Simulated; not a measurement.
# Pd3Cm, HSE06: a self-consistent calculation at fixed positions

Program: an electronic-structure code (development build), plane waves with its own PAW datasets. The cell is strained, with displaced atoms. It was generated, and needn't be a real material.

## Input

Lengths are in Å, energies in eV and positions fractional. Keys for the starting density, mixing and convergence are left out.

```yaml
crystal:
  lattice:
    - [4.043196, -0.011596, -0.04015]
    - [-0.011596, 4.031075, -0.027483]
    - [-0.04015, -0.027483, 4.325795]
  atoms:
    - { symbol: Pd, position: [0.006099, 0.500594, 0.491492], spin: 1.0 }
    - { symbol: Pd, position: [0.47697, 0.009256, 0.498942], spin: 1.0 }
    - { symbol: Pd, position: [0.493388, 0.510883, 0.009791], spin: 1.0 }
    - { symbol: Cm, position: [0.012045, 0.999584, 0.99815], spin: 7.0 }
kpoints:
  mp_grid: { grid: [3, 3, 3], shift: [0, 0, 0] }
magnetization:
  spin_polarized: true
scf:
  occupations: { method: fermi_dirac, width: 0.0129 }
hamiltonian:
  pseudopotentials: { kind: paw }
  xc: hse06
basis:
  ecutwfc: 420
```

## Result

The hybrid ran on the mesh above. Its free energy and density were then corrected to a 5×5×4 mesh, by adding the change that a PBE run showed between the two meshes.

- Free energy: -37121.5131 eV per cell, -9280.3783 eV per atom (its zero depends on the PAW datasets)
- Valence electrons: 72
- k-points at the start of the run: 14
- Spin: collinear
- Total spin moment of the cell: about 7.0 μB

Electrons near each atom are the smooth valence density's integral over a sphere (radii in Å: Pd 1.40, Cm 1.40). The spheres may overlap, only waves up to 11 Å⁻¹ are summed, and the values aren't ionic charges. The spin moments are the program's own, from other spheres that don't overlap.

| Atom | Electrons | Spin moment, μB |
|---|---|---|
| Pd 1 | 17.40 | 0.00 |
| Pd 2 | 17.41 | 0.00 |
| Pd 3 | 17.43 | 0.01 |
| Cm 4 | 15.49 | 6.73 |

Long-wave Fourier components of the smooth valence density, as its integral over the cell times exp(-iG·r), in electrons:

| h k l | d, Å | Re | Im |
|---|---|---|---|
| 0 0 1 | 4.325 | -1.79 | -1.62 |
| 1 0 0 | 4.043 | -1.73 | -4.10 |
| 0 1 0 | 4.031 | -1.84 | 0.23 |
| 1 0 -1 | 2.982 | -2.18 | 0.65 |
| 0 1 -1 | 2.968 | -2.14 | 0.09 |
| 0 1 1 | 2.929 | -2.05 | 2.78 |
| 1 0 1 | 2.925 | -2.30 | 1.18 |
| 1 -1 0 | 2.863 | -2.01 | -1.36 |
| 1 1 0 | 2.846 | -2.15 | -1.47 |
| 1 1 -1 | 2.403 | 35.6 | -0.43 |
| 1 -1 -1 | 2.392 | 35.1 | 1.97 |
| 1 -1 1 | 2.383 | 35.1 | 2.12 |
| 1 1 1 | 2.353 | 34.7 | -0.27 |
| 0 0 2 | 2.162 | 31.1 | 0.12 |

This state isn't known to be the ground state. An open f shell has many self-consistent states, and a run often ends in a higher one.
